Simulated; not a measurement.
# Pb3Ba2, a composed functional: a self-consistent calculation at fixed positions

Program: an electronic-structure code (development build), plane waves with its own PAW datasets. The cell is a known structure type with other elements put in, at an estimated volume. It was generated, and needn't be a real material.

## Input

Lengths are in Å, energies in eV and positions fractional. Keys for the starting density, mixing and convergence are left out.

```yaml
crystal:
  lattice:
    - [-2.386889, 3.957344, 4.944575]
    - [4.773778, 0.0, 0.0]
    - [2.386889, 3.957344, -4.944575]
  atoms:
    - { symbol: Pb, position: [0.0, 0.0, 0.0] }
    - { symbol: Pb, position: [0.7032, 0.5, 0.7032] }
    - { symbol: Pb, position: [0.2968, 0.5, 0.2968] }
    - { symbol: Ba, position: [0.7245, 0.2245, 0.2755] }
    - { symbol: Ba, position: [0.2755, 0.7755, 0.7245] }
kpoints:
  mp_grid: { grid: [2, 3, 2], shift: [0, 0, 0] }
magnetization:
  spin_polarized: false
scf:
  occupations: { method: fermi_dirac }
hamiltonian:
  pseudopotentials: { kind: paw }
  xc: { exchange: pbe, correlation: pbe, exx: { coeff: 0.155 } }
basis:
  ecutwfc: 420
```

## Result

The hybrid ran on the mesh above. Its free energy and density were then corrected to a 3×4×3 mesh, by adding the change that a PBE run showed between the two meshes.

- Free energy: -47626.1387 eV per cell, -9525.2277 eV per atom (its zero depends on the PAW datasets)
- Valence electrons: 62
- k-points at the start of the run: 6
- Spin: not polarised

Electrons near each atom are the smooth valence density's integral over a sphere (radii in Å: Pb 1.40, Ba 1.40). The spheres may overlap, only waves up to 11 Å⁻¹ are summed, and the values aren't ionic charges.

| Atom | Electrons |
|---|---|
| Pb 1 | 12.01 |
| Pb 2 | 12.08 |
| Pb 3 | 12.08 |
| Ba 4 | 7.37 |
| Ba 5 | 7.37 |

Long-wave Fourier components of the smooth valence density, as its integral over the cell times exp(-iG·r), in electrons:

| h k l | d, Å | Re | Im |
|---|---|---|---|
| 0 0 1 | 6.179 | 2.63 | 0.00 |
| 1 0 0 | 6.179 | 2.63 | 0.00 |
| 1 0 -1 | 4.945 | 20.5 | 0.00 |
| 0 1 0 | 4.299 | -8.38 | 0.00 |
| 1 -1 -1 | 4.299 | -8.38 | 0.00 |
| 0 1 1 | 4.088 | 4.85 | 0.00 |
| 1 -1 0 | 4.088 | 4.85 | 0.00 |
| 1 0 1 | 3.957 | 3.82 | 0.00 |
| 0 1 -1 | 3.151 | 19.4 | 0.00 |
| 1 1 0 | 3.151 | 19.4 | 0.00 |
| 1 -1 -2 | 3.151 | 19.4 | 0.00 |
| 2 -1 -1 | 3.151 | 19.4 | 0.00 |
| 0 0 2 | 3.090 | -11.9 | 0.00 |
| 2 0 0 | 3.090 | -11.9 | 0.00 |

This state isn't known to be the ground state.
